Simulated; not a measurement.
# P6Co6Mg, r2SCAN: a self-consistent calculation at fixed positions

Program: an electronic-structure code (development build), plane waves with its own PAW datasets. The cell is a known structure type with other elements put in, at an estimated volume. It was generated, and needn't be a real material.

## Input

Lengths are in Å, energies in eV and positions fractional. Keys for the starting density, mixing and convergence are left out.

```yaml
crystal:
  lattice:
    - [5.01973, 0.0, 0.0]
    - [-2.509865, 4.347216, 0.0]
    - [0.0, 0.0, 7.666451]
  atoms:
    - { symbol: P, position: [0.3333, 0.6667, 0.0] }
    - { symbol: P, position: [0.6666, 0.3333, 0.0] }
    - { symbol: Co, position: [0.0, 0.5, 0.24961] }
    - { symbol: Co, position: [0.5, 0.0, 0.24961] }
    - { symbol: Co, position: [0.5, 0.5, 0.24961] }
    - { symbol: Co, position: [0.5, 0.0, 0.75039] }
    - { symbol: Co, position: [0.0, 0.5, 0.75039] }
    - { symbol: Co, position: [0.5, 0.5, 0.75039] }
    - { symbol: P, position: [0.0, 0.0, 0.33851] }
    - { symbol: P, position: [0.0, 0.0, 0.66149] }
    - { symbol: Mg, position: [0.0, 0.0, 0.0] }
    - { symbol: P, position: [0.3333, 0.6667, 0.5] }
    - { symbol: P, position: [0.6666, 0.3333, 0.5] }
kpoints:
  mp_grid: { grid: [4, 4, 3], shift: [0.0, 0.0, 0.5] }
magnetization:
  spin_polarized: false
scf:
  occupations: { method: fermi_dirac }
  lower_state_search: "off"
hamiltonian:
  pseudopotentials: { kind: paw }
  xc: r2scan
basis:
  ecutwfc: 500
```

## Result

- Free energy: -37271.2160 eV per cell, -2867.0166 eV per atom (its zero depends on the PAW datasets)
- Energy extrapolated to zero smearing: -37271.0234 eV per cell
- Valence electrons: 142
- k-points at the start of the run: 14
- Spin: not polarised

Electrons near each atom are the smooth valence density's integral over a sphere (radii in Å: P 1.39, Co 1.39, Mg 1.40). The spheres may overlap, only waves up to 11 Å⁻¹ are summed, and the values aren't ionic charges.

| Atom | Electrons |
|---|---|
| P 1 | 4.78 |
| P 2 | 4.78 |
| Co 3 | 17.08 |
| Co 4 | 17.08 |
| Co 5 | 17.08 |
| Co 6 | 17.08 |
| Co 7 | 17.08 |
| Co 8 | 17.08 |
| P 9 | 4.48 |
| P 10 | 4.48 |
| Mg 11 | 8.99 |
| P 12 | 4.67 |
| P 13 | 4.67 |

Long-wave Fourier components of the smooth valence density, as its integral over the cell times exp(-iG·r), in electrons:

| h k l | d, Å | Re | Im |
|---|---|---|---|
| 0 0 1 | 7.667 | 5.02 | 0.00 |
| 0 1 0 | 4.347 | -21.1 | 0.00 |
| 1 0 0 | 4.347 | -21.1 | 0.00 |
| 1 -1 0 | 4.347 | -21.1 | 0.00 |
| 0 0 2 | 3.833 | -68.3 | 0.00 |
| 0 1 1 | 3.782 | 4.95 | 0.00 |
| 0 1 -1 | 3.782 | 4.95 | 0.00 |
| 1 0 1 | 3.782 | 4.95 | 0.00 |
| 1 0 -1 | 3.782 | 4.95 | 0.00 |
| 1 -1 1 | 3.782 | 4.95 | 0.00 |
| 1 -1 -1 | 3.782 | 4.95 | 0.00 |
| 0 1 2 | 2.875 | 27.0 | 0.00 |
| 0 1 -2 | 2.875 | 27.0 | 0.00 |
| 1 0 2 | 2.875 | 27.0 | 0.00 |

This state isn't known to be the ground state.
